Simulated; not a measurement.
# B2O6K2Na2, PBE: a self-consistent calculation at fixed positions

Program: an electronic-structure code (development build), plane waves with its own PAW datasets. The cell is a known structure type with other elements put in, at an estimated volume. It was generated, and needn't be a real material.

## Input

Lengths are in Å, energies in eV and positions fractional. Keys for the starting density, mixing and convergence are left out.

```yaml
crystal:
  lattice:
    - [4.830289, 2.809459, 0.0]
    - [4.830289, -2.809459, 0.0]
    - [0.970352, 0.0, -6.16135]
  atoms:
    - { symbol: B, position: [0.8321, 0.8321, 0.7574] }
    - { symbol: B, position: [0.1679, 0.1679, 0.2426] }
    - { symbol: O, position: [0.7022, 0.7022, 0.6795] }
    - { symbol: O, position: [0.2978, 0.2978, 0.3205] }
    - { symbol: K, position: [0.16655, 0.16655, 0.75665] }
    - { symbol: K, position: [0.83345, 0.83345, 0.24335] }
    - { symbol: O, position: [0.6854, 0.1102, 0.7904] }
    - { symbol: O, position: [0.8898, 0.3146, 0.2096] }
    - { symbol: O, position: [0.3146, 0.8898, 0.2096] }
    - { symbol: O, position: [0.1102, 0.6854, 0.7904] }
    - { symbol: Na, position: [0.5, 0.5, 0.0] }
    - { symbol: Na, position: [0.5, 0.5, 0.5] }
kpoints:
  mp_grid: { grid: [4, 4, 3], shift: [0.5, 0.5, 0.5] }
magnetization:
  spin_polarized: false
scf:
  occupations: { method: methfessel_paxton, width: 0.1249 }
  lower_state_search: "off"
hamiltonian:
  pseudopotentials: { kind: paw }
  xc: pbe
basis:
  ecutwfc: 420
```

## Result

- Free energy: -9772.0887 eV per cell, -814.3407 eV per atom (its zero depends on the PAW datasets)
- Energy extrapolated to zero smearing: -9772.0852 eV per cell
- Valence electrons: 78
- k-points at the start of the run: 16
- Spin: not polarised

Electrons near each atom are the smooth valence density's integral over a sphere (radii in Å: B 1.15, O 0.95, K 1.40, Na 1.40). The spheres may overlap, only waves up to 11 Å⁻¹ are summed, and the values aren't ionic charges.

| Atom | Electrons |
|---|---|
| B 1 | 5.19 |
| B 2 | 5.19 |
| O 3 | 5.71 |
| O 4 | 5.71 |
| K 5 | 7.87 |
| K 6 | 7.87 |
| O 7 | 5.74 |
| O 8 | 5.74 |
| O 9 | 5.74 |
| O 10 | 5.74 |
| Na 11 | 8.35 |
| Na 12 | 8.31 |

Long-wave Fourier components of the smooth valence density, as its integral over the cell times exp(-iG·r), in electrons:

| h k l | d, Å | Re | Im |
|---|---|---|---|
| 0 0 1 | 6.161 | 1.70 | 0.00 |
| 0 1 0 | 4.842 | -5.79 | 0.00 |
| 1 0 0 | 4.842 | -5.79 | 0.00 |
| 1 1 0 | 4.771 | 3.73 | 0.00 |
| 1 1 1 | 4.093 | -1.17 | 0.00 |
| 0 1 1 | 3.962 | -1.24 | 0.00 |
| 1 0 1 | 3.962 | -1.24 | 0.00 |
| 0 1 -1 | 3.669 | 6.37 | 0.00 |
| 1 0 -1 | 3.669 | 6.37 | 0.00 |
| 1 1 -1 | 3.517 | 10.4 | 0.00 |
| 0 0 2 | 3.081 | -21.2 | 0.00 |
| 1 -1 0 | 2.809 | 17.8 | 0.00 |
| 1 1 2 | 2.794 | 7.66 | 0.00 |
| 1 2 0 | 2.768 | -19.0 | 0.00 |

This state isn't known to be the ground state.
